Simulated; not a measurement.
# LaYbS2, PBE: a self-consistent calculation at fixed positions

Program: an electronic-structure code (development build), plane waves with its own PAW datasets. The cell is a known structure type with other elements put in, then strained and with its atoms displaced. It was generated, and needn't be a real material.

## Input

Lengths are in Å, energies in eV and positions fractional. Keys for the starting density, mixing and convergence are left out.

```yaml
crystal:
  lattice:
    - [2.079898, 3.62697, 0.001779]
    - [-2.09099, 3.633374, 0.001509]
    - [0.004158, -2.41687, 7.120193]
  atoms:
    - { symbol: La, position: [0.016298, 0.004876, 0.99318] }
    - { symbol: Yb, position: [0.546182, 0.489817, 0.504288] }
    - { symbol: S, position: [0.279037, 0.19731, 0.73847] }
    - { symbol: S, position: [0.783755, 0.761679, 0.296891] }
kpoints:
  mp_grid: { grid: [5, 5, 3], shift: [0.5, 0.5, 0.0] }
magnetization:
  spin_polarized: false
scf:
  occupations: { method: fermi_dirac }
  lower_state_search: "off"
hamiltonian:
  pseudopotentials: { kind: paw }
  xc: pbe
basis:
  ecutwfc: 420
```

## Result

- Free energy: -21857.2351 eV per cell, -5464.3088 eV per atom (its zero depends on the PAW datasets)
- Energy extrapolated to zero smearing: -21857.1826 eV per cell
- Valence electrons: 47
- k-points at the start of the run: 38
- Spin: not polarised

Electrons near each atom are the smooth valence density's integral over a sphere (radii in Å: La 1.40, Yb 1.40, S 1.32). The spheres may overlap, only waves up to 11 Å⁻¹ are summed, and the values aren't ionic charges.

| Atom | Electrons |
|---|---|
| La 1 | 8.16 |
| Yb 2 | 22.01 |
| S 3 | 5.36 |
| S 4 | 5.33 |

Long-wave Fourier components of the smooth valence density, as its integral over the cell times exp(-iG·r), in electrons:

| h k l | d, Å | Re | Im |
|---|---|---|---|
| 0 0 1 | 7.121 | -15.1 | 1.18 |
| 1 1 -1 | 3.578 | -12.8 | 2.65 |
| 0 1 0 | 3.571 | -11.4 | -1.11 |
| 1 0 0 | 3.562 | -12.0 | 4.63 |
| 0 0 2 | 3.561 | 16.9 | 0.93 |
| 1 1 0 | 3.438 | 15.7 | -4.21 |
| 0 1 -1 | 3.429 | 16.1 | -0.33 |
| 1 0 -1 | 3.421 | 15.5 | -4.76 |
| 1 1 -2 | 3.001 | 25.3 | -2.87 |
| 0 1 1 | 2.998 | 25.4 | 0.75 |
| 1 0 1 | 2.993 | 24.5 | -6.95 |
| 1 1 1 | 2.768 | -9.97 | 3.29 |
| 0 1 -2 | 2.762 | -11.5 | -1.98 |
| 1 0 -2 | 2.758 | -10.3 | 3.08 |

This state isn't known to be the ground state.
